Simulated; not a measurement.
# W2Se4, RPBE: a self-consistent calculation at fixed positions

Program: an electronic-structure code (development build), plane waves with its own PAW datasets. The cell matches entry 9009146 of the Crystallography Open Database, at 1.000 times its volume per atom.

## Input

Lengths are in Å, energies in eV and positions fractional. Keys for the starting density, mixing and convergence are left out.

```yaml
crystal:
  lattice:
    - [3.28948171, 0.0, 0.0]
    - [-1.64474085, 2.84877115, 0.0]
    - [0.0, 0.0, 12.96795677]
  atoms:
    - { symbol: W, position: [0.33333, 0.66667, 0.25], spin: 1, spin_axis: [0.39832, 0.84795, 0.34974] }
    - { symbol: W, position: [0.66666, 0.33333, 0.75], spin: 1, spin_axis: [0.6281, -0.44498, -0.63834] }
    - { symbol: Se, position: [0.33333, 0.66667, 0.621] }
    - { symbol: Se, position: [0.66666, 0.33333, 0.121] }
    - { symbol: Se, position: [0.33333, 0.66667, 0.879] }
    - { symbol: Se, position: [0.66667, 0.33334, 0.379] }
kpoints:
  mp_grid: { grid: [6, 6, 2], shift: [0.0, 0.0, 0.0] }
magnetization:
  noncollinear: true
  spin_orbit: false
scf:
  occupations: { method: fermi_dirac, width: 0.1242 }
hamiltonian:
  pseudopotentials: { kind: paw }
  xc: rpbe
basis:
  ecutwfc: 420
```

## Result

- Free energy: -42698.5488 eV per cell, -7116.4248 eV per atom (its zero depends on the PAW datasets)
- Energy extrapolated to zero smearing: -42698.5473 eV per cell
- Valence electrons: 92
- k-points at the start of the run: 14
- Spin: spinor wavefunctions, with every site's spin moment under 0.01 μB

Electrons near each atom are the smooth valence density's integral over a sphere (radii in Å: W 1.40, Se 1.40). The spheres may overlap, only waves up to 11 Å⁻¹ are summed, and the values aren't ionic charges.

| Atom | Electrons |
|---|---|
| W 1 | 12.60 |
| W 2 | 12.60 |
| Se 3 | 15.27 |
| Se 4 | 15.27 |
| Se 5 | 15.27 |
| Se 6 | 15.27 |

Long-wave Fourier components of the smooth valence density, as its integral over the cell times exp(-iG·r), in electrons:

| h k l | d, Å | Re | Im |
|---|---|---|---|
| 0 0 2 | 6.484 | -21.0 | 0.00 |
| 0 0 4 | 3.242 | -29.5 | 0.00 |
| 0 1 0 | 2.849 | -28.0 | 0.00 |
| 1 0 0 | 2.849 | -28.0 | 0.00 |
| 1 -1 0 | 2.849 | -28.0 | 0.00 |
| 0 1 1 | 2.782 | -13.1 | 0.00 |
| 0 1 -1 | 2.782 | 13.1 | 0.00 |
| 1 0 1 | 2.782 | 13.1 | 0.00 |
| 1 0 -1 | 2.782 | -13.1 | 0.00 |
| 1 -1 1 | 2.782 | -13.1 | 0.00 |
| 1 -1 -1 | 2.782 | 13.1 | 0.00 |
| 0 1 2 | 2.608 | 5.05 | 0.00 |
| 0 1 -2 | 2.608 | 5.05 | 0.00 |
| 1 0 2 | 2.608 | 5.05 | 0.00 |

This state isn't known to be the ground state.
